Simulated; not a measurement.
# SbSe, a composed functional with spin-orbit coupling: a self-consistent calculation at fixed positions

Program: an electronic-structure code (development build), plane waves with its own PAW datasets. The cell is a known structure type with other elements put in, at an estimated volume. It was generated, and needn't be a real material.

## Input

Lengths are in Å, energies in eV and positions fractional. Keys for the starting density, mixing and convergence are left out.

```yaml
crystal:
  lattice:
    - [0.0, 3.107256, 3.107256]
    - [3.107256, 0.0, 3.107256]
    - [3.107256, 3.107256, 0.0]
  atoms:
    - { symbol: Sb, position: [0.0, 0.0, 0.0] }
    - { symbol: Se, position: [0.25, 0.25, 0.25] }
kpoints:
  mp_grid: { grid: [3, 3, 3], shift: [0, 0, 0] }
magnetization:
  noncollinear: true
  spin_orbit: true
scf:
  occupations: { method: fermi_dirac }
hamiltonian:
  pseudopotentials: { kind: paw_fr }
  xc:
    exchange: pbe
    correlation: pbe
    exx: { coeff: 0.155, omega: 0.156 }
basis:
  ecutwfc: 420
```

## Result

The hybrid ran on the mesh above. Its free energy and density were then corrected to a 5×5×5 mesh, by adding the change that a PBE run showed between the two meshes.

- Free energy: -11955.2454 eV per cell, -5977.6227 eV per atom (its zero depends on the PAW datasets)
- Valence electrons: 31
- k-points at the start of the run: 4
- Spin: spinor wavefunctions, with every site's spin moment under 0.01 μB

Electrons near each atom are the smooth valence density's integral over a sphere (radii in Å: Sb 1.40, Se 1.40). The spheres may overlap, only waves up to 11 Å⁻¹ are summed, and the values aren't ionic charges.

| Atom | Electrons |
|---|---|
| Sb 1 | 13.01 |
| Se 2 | 15.08 |

Long-wave Fourier components of the smooth valence density, as its integral over the cell times exp(-iG·r), in electrons:

| h k l | d, Å | Re | Im |
|---|---|---|---|
| 0 1 0 | 3.588 | 10.1 | -12.0 |
| 1 0 0 | 3.588 | 10.1 | -12.0 |
| 0 0 1 | 3.588 | 10.1 | -12.0 |
| 1 1 1 | 3.588 | 10.1 | 12.0 |
| 0 1 1 | 3.107 | -2.02 | 0.00 |
| 1 0 1 | 3.107 | -2.02 | 0.00 |
| 1 1 0 | 3.107 | -2.02 | 0.00 |
| 0 1 -1 | 2.197 | 15.1 | 0.00 |
| 1 0 -1 | 2.197 | 15.1 | 0.00 |
| 1 1 2 | 2.197 | 15.1 | 0.00 |
| 1 2 1 | 2.197 | 15.1 | 0.00 |
| 1 -1 0 | 2.197 | 15.1 | 0.00 |
| 2 1 1 | 2.197 | 15.1 | 0.00 |
| 0 2 1 | 1.874 | 5.40 | 7.25 |

This state isn't known to be the ground state.
